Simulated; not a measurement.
# InSb, r2SCAN: a self-consistent calculation at fixed positions

Program: an electronic-structure code (development build), plane waves with its own PAW datasets. The cell matches entry 9008853 of the Crystallography Open Database, at 1.039 times its volume per atom.

## Input

Lengths are in Å, energies in eV and positions fractional. Keys for the starting density, mixing and convergence are left out.

```yaml
crystal:
  lattice:
    - [0.0, 3.28037929, 3.28037929]
    - [3.28037929, 0.0, 3.28037929]
    - [3.28037929, 3.28037929, 0.0]
  atoms:
    - { symbol: In, position: [0.0, 0.0, 0.0] }
    - { symbol: Sb, position: [0.25, 0.25, 0.25] }
kpoints:
  mp_grid: { grid: [5, 5, 5], shift: [0.0, 0.0, 0.0] }
magnetization:
  spin_polarized: false
scf:
  occupations: { method: gaussian, width: 0.2937 }
  lower_state_search: "off"
hamiltonian:
  pseudopotentials: { kind: paw }
  xc: r2scan
basis:
  ecutwfc: 500
```

## Result

- Free energy: -12111.3953 eV per cell, -6055.6977 eV per atom (its zero depends on the PAW datasets)
- Energy extrapolated to zero smearing: -12111.3930 eV per cell
- Valence electrons: 28
- k-points at the start of the run: 10
- Spin: not polarised

Electrons near each atom are the smooth valence density's integral over a sphere (radii in Å: In 1.40, Sb 1.40). The spheres may overlap, only waves up to 11 Å⁻¹ are summed, and the values aren't ionic charges.

| Atom | Electrons |
|---|---|
| In 1 | 11.45 |
| Sb 2 | 13.18 |

Long-wave Fourier components of the smooth valence density, as its integral over the cell times exp(-iG·r), in electrons:

| h k l | d, Å | Re | Im |
|---|---|---|---|
| 0 0 1 | 3.788 | 8.97 | -10.6 |
| 0 1 0 | 3.788 | 8.97 | -10.6 |
| 1 0 0 | 3.788 | 8.97 | -10.6 |
| 1 1 1 | 3.788 | 8.97 | 10.6 |
| 0 1 1 | 3.280 | -1.42 | 0.00 |
| 1 0 1 | 3.280 | -1.42 | 0.00 |
| 1 1 0 | 3.280 | -1.42 | 0.00 |
| 0 1 -1 | 2.320 | 12.7 | 0.00 |
| 1 0 -1 | 2.320 | 12.7 | 0.00 |
| 1 1 2 | 2.320 | 12.7 | 0.00 |
| 1 2 1 | 2.320 | 12.7 | 0.00 |
| 1 -1 0 | 2.320 | 12.7 | 0.00 |
| 2 1 1 | 2.320 | 12.7 | 0.00 |
| 1 2 2 | 1.978 | 4.64 | -5.70 |

This state isn't known to be the ground state.
